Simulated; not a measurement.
# Ba2I2F2, ωPBEh: a self-consistent calculation at fixed positions

Program: an electronic-structure code (development build), plane waves with its own PAW datasets. The cell matches entry 9011175 of the Crystallography Open Database, at 1.044 times its volume per atom.

## Input

Lengths are in Å, energies in eV and positions fractional. Keys for the starting density, mixing and convergence are left out.

```yaml
crystal:
  lattice:
    - [4.721435, 0.0, 0.0]
    - [0.0, 4.721435, 0.0]
    - [0.0, 0.0, 8.077367]
  atoms:
    - { symbol: Ba, position: [0.25, 0.25, 0.1704] }
    - { symbol: Ba, position: [0.75, 0.75, 0.8296] }
    - { symbol: I, position: [0.25, 0.25, 0.6522] }
    - { symbol: I, position: [0.75, 0.75, 0.3478] }
    - { symbol: F, position: [0.75, 0.25, 0.0] }
    - { symbol: F, position: [0.25, 0.75, 0.0] }
kpoints:
  mp_grid: { grid: [3, 3, 1], shift: [0, 0, 0] }
magnetization:
  spin_polarized: false
scf:
  occupations: { method: fermi_dirac }
hamiltonian:
  pseudopotentials: { kind: paw }
  xc: wpbeh
basis:
  ecutwfc: 420
```

## Result

The hybrid ran on the mesh above. Its free energy and density were then corrected to a 4×4×3 mesh, by adding the change that a PBE run showed between the two meshes.

- Free energy: -28557.4003 eV per cell, -4759.5667 eV per atom (its zero depends on the PAW datasets)
- Valence electrons: 68
- k-points at the start of the run: 3
- Spin: not polarised

Electrons near each atom are the smooth valence density's integral over a sphere (radii in Å: Ba 1.40, I 1.40, F 0.96). The spheres may overlap, only waves up to 11 Å⁻¹ are summed, and the values aren't ionic charges.

| Atom | Electrons |
|---|---|
| Ba 1 | 7.28 |
| Ba 2 | 7.28 |
| I 3 | 15.14 |
| I 4 | 15.14 |
| F 5 | 6.72 |
| F 6 | 6.72 |

Long-wave Fourier components of the smooth valence density, as its integral over the cell times exp(-iG·r), in electrons:

| h k l | d, Å | Re | Im |
|---|---|---|---|
| 0 0 1 | 8.077 | 3.48 | 0.00 |
| 0 1 1 | 4.076 | 11.4 | 0.00 |
| 0 1 -1 | 4.076 | -11.4 | 0.00 |
| 1 0 1 | 4.076 | 11.4 | 0.00 |
| 1 0 -1 | 4.076 | -11.4 | 0.00 |
| 0 0 2 | 4.039 | -1.56 | 0.00 |
| 1 1 0 | 3.339 | -18.5 | 0.00 |
| 1 -1 0 | 3.339 | 18.5 | 0.00 |
| 1 1 1 | 3.085 | 19.8 | 0.00 |
| 1 1 -1 | 3.085 | 19.8 | 0.00 |
| 1 -1 1 | 3.085 | -19.8 | 0.00 |
| 1 -1 -1 | 3.085 | -19.8 | 0.00 |
| 0 1 2 | 3.069 | -25.5 | 0.00 |
| 0 1 -2 | 3.069 | 25.5 | 0.00 |

This state isn't known to be the ground state.
